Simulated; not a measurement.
# Cd3Pd3Y3Cu2La2Se2O2, PBE: a self-consistent calculation at fixed positions

Program: an electronic-structure code (development build), plane waves with its own PAW datasets. The cell is a stack of two films. It was generated, and needn't be a real material.

## Input

Lengths are in Å, energies in eV and positions fractional. Keys for the starting density, mixing and convergence are left out.

```yaml
crystal:
  lattice:
    - [8.194297, 0.073335, 0.033887]
    - [-0.036158, -3.939913, -0.021868]
    - [0.046917, 0.061408, 11.175257]
  atoms:
    - { symbol: Cd, position: [0.727642, 0.004766, 0.334238] }
    - { symbol: Cd, position: [0.227834, 0.953188, 0.050579] }
    - { symbol: Cd, position: [0.094756, 0.948454, 0.468988] }
    - { symbol: Pd, position: [0.862925, 0.493303, 0.455915] }
    - { symbol: "Y", position: [0.564366, 0.471171, 0.132786] }
    - { symbol: "Y", position: [0.059976, 0.492689, 0.251479] }
    - { symbol: "Y", position: [0.440073, 0.48989, 0.458959] }
    - { symbol: Pd, position: [0.344873, 0.926608, 0.294887] }
    - { symbol: Pd, position: [0.847255, 0.937464, 0.105974] }
    - { symbol: Cu, position: [0.039951, 0.921529, 0.861601] }
    - { symbol: Cu, position: [0.066259, 0.450055, 0.675213] }
    - { symbol: La, position: [0.700589, 0.431456, 0.873365] }
    - { symbol: La, position: [0.421906, 0.957067, 0.673241] }
    - { symbol: Se, position: [0.222052, 0.436682, 0.867163] }
    - { symbol: Se, position: [0.893122, 0.963688, 0.691932] }
    - { symbol: O, position: [0.561949, 0.925125, 0.872153] }
    - { symbol: O, position: [0.546877, 0.470622, 0.687] }
kpoints:
  mp_grid: { grid: [3, 5, 2], shift: [0.5, 0.5, 0.0] }
magnetization:
  spin_polarized: false
scf:
  occupations: { method: fermi_dirac }
  lower_state_search: "off"
hamiltonian:
  pseudopotentials: { kind: paw }
  xc: pbe
basis:
  ecutwfc: 420
```

## Result

- Free energy: -95060.9632 eV per cell, -5591.8214 eV per atom (its zero depends on the PAW datasets)
- Energy extrapolated to zero smearing: -95060.8283 eV per cell
- Valence electrons: 251
- k-points at the start of the run: 16
- Spin: not polarised

Electrons near each atom are the smooth valence density's integral over a sphere (radii in Å: Cd 1.40, Pd 1.40, Y 1.40, Cu 1.40, La 1.40, Se 1.40, O 0.95). The spheres may overlap, only waves up to 11 Å⁻¹ are summed, and the values aren't ionic charges.

| Atom | Electrons |
|---|---|
| Cd 1 | 18.87 |
| Cd 2 | 18.76 |
| Cd 3 | 18.85 |
| Pd 4 | 17.32 |
| Y 5 | 8.79 |
| Y 6 | 8.84 |
| Y 7 | 8.95 |
| Pd 8 | 17.31 |
| Pd 9 | 17.22 |
| Cu 10 | 18.71 |
| Cu 11 | 18.54 |
| La 12 | 8.34 |
| La 13 | 8.43 |
| Se 14 | 15.11 |
| Se 15 | 15.19 |
| O 16 | 5.64 |
| O 17 | 5.70 |

Long-wave Fourier components of the smooth valence density, as its integral over the cell times exp(-iG·r), in electrons:

| h k l | d, Å | Re | Im |
|---|---|---|---|
| 0 0 1 | 11.175 | -8.79 | 3.32 |
| 1 0 0 | 8.193 | 44.6 | -10.1 |
| 1 0 1 | 6.633 | 4.35 | 9.24 |
| 1 0 -1 | 6.582 | -19.1 | -33.5 |
| 0 0 2 | 5.587 | -10.4 | 19.8 |
| 1 0 2 | 4.634 | 11.7 | -8.56 |
| 1 0 -2 | 4.599 | 4.63 | -4.98 |
| 2 0 0 | 4.096 | 0.60 | -4.94 |
| 0 1 0 | 3.939 | 36.0 | 19.2 |
| 2 0 1 | 3.856 | -1.92 | 21.0 |
| 2 0 -1 | 3.836 | -43.5 | -50.0 |
| 0 1 -1 | 3.728 | 7.93 | 28.3 |
| 0 0 3 | 3.725 | 2.54 | -24.6 |
| 0 1 1 | 3.703 | 25.2 | -18.7 |

This state isn't known to be the ground state.
